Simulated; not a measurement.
# SmPd3, a composed functional: a self-consistent calculation at fixed positions

Program: an electronic-structure code (development build), plane waves with its own PAW datasets. The cell is a known structure type with other elements put in, at an estimated volume. It was generated, and needn't be a real material.

## Input

Lengths are in Å, energies in eV and positions fractional. Keys for the starting density, mixing and convergence are left out.

```yaml
crystal:
  lattice:
    - [4.028416, 0.0, 0.0]
    - [0.0, 4.028416, 0.0]
    - [0.0, 0.0, 4.028416]
  atoms:
    - { symbol: Sm, position: [0.0, 0.0, 0.0] }
    - { symbol: Pd, position: [0.0, 0.5, 0.5] }
    - { symbol: Pd, position: [0.5, 0.0, 0.5] }
    - { symbol: Pd, position: [0.5, 0.5, 0.0] }
kpoints:
  mp_grid: { grid: [5, 5, 5], shift: [0.0, 0.0, 0.0] }
magnetization:
  spin_polarized: false
scf:
  occupations: { method: fermi_dirac }
  lower_state_search: standard
hamiltonian:
  pseudopotentials: { kind: paw }
  xc: { exchange: r2scan, correlation: pbesol }
basis:
  ecutwfc: 500
```

## Result

- Free energy: -29249.1148 eV per cell, -7312.2787 eV per atom (its zero depends on the PAW datasets)
- Energy extrapolated to zero smearing: -29249.0004 eV per cell
- Valence electrons: 70
- k-points at the start of the run: 63 (the crystal's symmetry wasn't imposed)
- Spin: not polarised

Electrons near each atom are the smooth valence density's integral over a sphere (radii in Å: Sm 1.40, Pd 1.40). The spheres may overlap, only waves up to 11 Å⁻¹ are summed, and the values aren't ionic charges.

| Atom | Electrons |
|---|---|
| Sm 1 | 13.99 |
| Pd 2 | 17.50 |
| Pd 3 | 17.50 |
| Pd 4 | 17.50 |

Long-wave Fourier components of the smooth valence density, as its integral over the cell times exp(-iG·r), in electrons:

| h k l | d, Å | Re | Im |
|---|---|---|---|
| 0 0 1 | 4.028 | -3.08 | 0.00 |
| 0 1 0 | 4.028 | -3.08 | 0.00 |
| 1 0 0 | 4.028 | -3.08 | 0.00 |
| 0 1 1 | 2.849 | -3.00 | 0.00 |
| 0 1 -1 | 2.849 | -3.00 | 0.00 |
| 1 0 1 | 2.849 | -3.00 | 0.00 |
| 1 0 -1 | 2.849 | -3.00 | 0.00 |
| 1 1 0 | 2.849 | -3.00 | 0.00 |
| 1 -1 0 | 2.849 | -3.00 | 0.00 |
| 1 1 1 | 2.326 | 33.7 | 0.00 |
| 1 1 -1 | 2.326 | 33.7 | 0.00 |
| 1 -1 1 | 2.326 | 33.7 | 0.00 |
| 1 -1 -1 | 2.326 | 33.7 | 0.00 |
| 0 0 2 | 2.014 | 27.6 | 0.00 |

This state isn't known to be the ground state.
